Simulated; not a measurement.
# Sn2Al2F12P, r2SCAN: a self-consistent calculation at fixed positions

Program: an electronic-structure code (development build), plane waves with its own PAW datasets. The cell is a crystal's, with a point defect. It was generated, and needn't be a real material.

## Input

Lengths are in Å, energies in eV and positions fractional. Keys for the starting density, mixing and convergence are left out.

```yaml
crystal:
  lattice:
    - [8.126965, 4.657758, -0.063502]
    - [-2.801397, 4.817814, -0.065669]
    - [0.047148, -3.2507, 4.898521]
  atoms:
    - { symbol: Sn, position: [0.003471, 0.017329, 0.981388] }
    - { symbol: Sn, position: [0.491454, 0.528001, 0.003736] }
    - { symbol: Al, position: [0.256591, 0.754786, 0.50948] }
    - { symbol: Al, position: [0.754174, 0.257938, 0.505401] }
    - { symbol: F, position: [0.206332, 0.01263, 0.251735] }
    - { symbol: F, position: [0.701402, 0.499578, 0.223703] }
    - { symbol: F, position: [0.016347, 0.452868, 0.245557] }
    - { symbol: F, position: [0.509976, 0.937567, 0.24444] }
    - { symbol: F, position: [0.401073, 0.415637, 0.266133] }
    - { symbol: F, position: [0.906273, 0.915111, 0.262538] }
    - { symbol: F, position: [0.280522, 0.49182, 0.756124] }
    - { symbol: F, position: [0.801127, 0.010442, 0.793276] }
    - { symbol: F, position: [0.502105, 0.081258, 0.765395] }
    - { symbol: F, position: [0.991673, 0.576376, 0.742063] }
    - { symbol: F, position: [0.100483, 0.087038, 0.746443] }
    - { symbol: F, position: [0.608068, 0.612627, 0.754421] }
    - { symbol: P, position: [0.36591, 0.097003, 0.004627] }
kpoints:
  mp_grid: { grid: [2, 4, 4], shift: [0.5, 0.5, 0.0] }
magnetization:
  spin_polarized: false
scf:
  occupations: { method: fermi_dirac }
  lower_state_search: "off"
hamiltonian:
  pseudopotentials: { kind: paw }
  xc: r2scan
basis:
  ecutwfc: 500
```

## Result

- Free energy: -23629.0756 eV per cell, -1389.9456 eV per atom (its zero depends on the PAW datasets)
- Energy extrapolated to zero smearing: -23628.9967 eV per cell
- Valence electrons: 123
- k-points at the start of the run: 16
- Spin: not polarised

Electrons near each atom are the smooth valence density's integral over a sphere (radii in Å: Sn 1.40, Al 1.40, F 0.96, P 1.39). The spheres may overlap, only waves up to 11 Å⁻¹ are summed, and the values aren't ionic charges.

| Atom | Electrons |
|---|---|
| Sn 1 | 12.30 |
| Sn 2 | 12.32 |
| Al 3 | 1.59 |
| Al 4 | 1.31 |
| F 5 | 6.67 |
| F 6 | 6.67 |
| F 7 | 6.66 |
| F 8 | 6.73 |
| F 9 | 6.84 |
| F 10 | 6.62 |
| F 11 | 6.69 |
| F 12 | 6.73 |
| F 13 | 6.68 |
| F 14 | 6.67 |
| F 15 | 6.70 |
| F 16 | 6.65 |
| P 17 | 5.20 |

Long-wave Fourier components of the smooth valence density, as its integral over the cell times exp(-iG·r), in electrons:

| h k l | d, Å | Re | Im |
|---|---|---|---|
| 1 0 0 | 8.882 | -1.79 | -4.08 |
| 1 0 -1 | 4.976 | -2.69 | -2.58 |
| 0 1 -1 | 4.882 | 3.30 | -3.10 |
| 0 0 1 | 4.854 | 24.3 | 1.21 |
| 0 1 0 | 4.784 | 2.81 | -0.83 |
| 1 1 -1 | 4.574 | 24.8 | -3.60 |
| 1 -1 0 | 4.543 | 27.6 | 0.12 |
| 2 0 0 | 4.441 | 28.9 | 0.87 |
| 1 -1 1 | 4.034 | 8.52 | 1.84 |
| 2 0 -1 | 3.963 | 10.2 | 2.90 |
| 1 1 0 | 3.944 | 10.4 | -1.51 |
| 1 0 1 | 3.783 | -2.98 | 2.11 |
| 2 -1 0 | 3.567 | -0.37 | -0.52 |
| 2 1 -1 | 3.558 | -0.14 | -1.12 |

This state isn't known to be the ground state.
